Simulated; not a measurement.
# Ba3Zn3O6, a composed functional: a self-consistent calculation at fixed positions

Program: an electronic-structure code (development build), plane waves with its own PAW datasets. The cell is strained, with displaced atoms. It was generated, and needn't be a real material.

## Input

Lengths are in Å, energies in eV and positions fractional. Keys for the starting density, mixing and convergence are left out.

```yaml
crystal:
  lattice:
    - [3.057154, 5.284144, 0.004665]
    - [-3.059126, 5.285283, 0.009979]
    - [-0.006014, 0.009567, 6.899978]
  atoms:
    - { symbol: Ba, position: [0.653069, 0.370924, 0.83542] }
    - { symbol: Ba, position: [0.995311, 0.656677, 0.192604] }
    - { symbol: Ba, position: [0.328437, 0.978615, 0.491101] }
    - { symbol: Zn, position: [0.499211, 0.482614, 0.311096] }
    - { symbol: Zn, position: [0.035553, 0.494449, 0.682524] }
    - { symbol: Zn, position: [0.467924, 0.997073, 0.983291] }
    - { symbol: O, position: [0.389928, 0.785495, 0.167047] }
    - { symbol: O, position: [0.803698, 0.369905, 0.503608] }
    - { symbol: O, position: [0.783753, 0.849022, 0.788349] }
    - { symbol: O, position: [0.147982, 0.246455, 0.86617] }
    - { symbol: O, position: [0.253398, 0.598882, 0.519721] }
    - { symbol: O, position: [0.595937, 0.182879, 0.192001] }
kpoints:
  mp_grid: { grid: [4, 4, 3], shift: [0.0, 0.5, 0.0] }
magnetization:
  spin_polarized: false
scf:
  occupations: { method: fermi_dirac }
  lower_state_search: "off"
hamiltonian:
  pseudopotentials: { kind: paw }
  xc:
    exchange: { pbe: { weight: 1.0, kappa: 0.929, mu: 0.2641 } }
    correlation: pbesol
basis:
  ecutwfc: 420
```

## Result

- Free energy: -31500.4417 eV per cell, -2625.0368 eV per atom (its zero depends on the PAW datasets)
- Energy extrapolated to zero smearing: -31500.4417 eV per cell
- Valence electrons: 102
- k-points at the start of the run: 24
- Spin: not polarised

Electrons near each atom are the smooth valence density's integral over a sphere (radii in Å: Ba 1.40, Zn 1.40, O 0.95). The spheres may overlap, only waves up to 11 Å⁻¹ are summed, and the values aren't ionic charges.

| Atom | Electrons |
|---|---|
| Ba 1 | 7.42 |
| Ba 2 | 7.36 |
| Ba 3 | 7.40 |
| Zn 4 | 12.29 |
| Zn 5 | 11.78 |
| Zn 6 | 11.50 |
| O 7 | 5.68 |
| O 8 | 5.58 |
| O 9 | 5.55 |
| O 10 | 5.68 |
| O 11 | 5.66 |
| O 12 | 5.63 |

Long-wave Fourier components of the smooth valence density, as the integral over the cell of the density times exp(-iG·r), in electrons:

| h k l | d, Å | Re | Im |
|---|---|---|---|
| 0 0 1 | 6.900 | -0.20 | 0.36 |
| 0 1 0 | 5.295 | -13.4 | -1.31 |
| 1 0 0 | 5.293 | -13.5 | -4.23 |
| 1 1 0 | 5.285 | -8.19 | -0.20 |
| 0 1 1 | 4.206 | 25.5 | -1.48 |
| 1 1 1 | 4.201 | -10.1 | -18.3 |
| 1 0 -1 | 4.200 | -6.32 | -16.0 |
| 1 0 1 | 4.199 | -13.1 | 24.5 |
| 0 1 -1 | 4.195 | 12.6 | -1.12 |
| 1 1 -1 | 4.190 | -16.5 | 22.0 |
| 0 0 2 | 3.450 | -5.89 | 0.96 |
| 1 -1 0 | 3.058 | -19.3 | -2.74 |
| 1 2 0 | 3.053 | -20.4 | -8.99 |
| 2 1 0 | 3.052 | -22.2 | 9.83 |

This state isn't known to be the ground state.
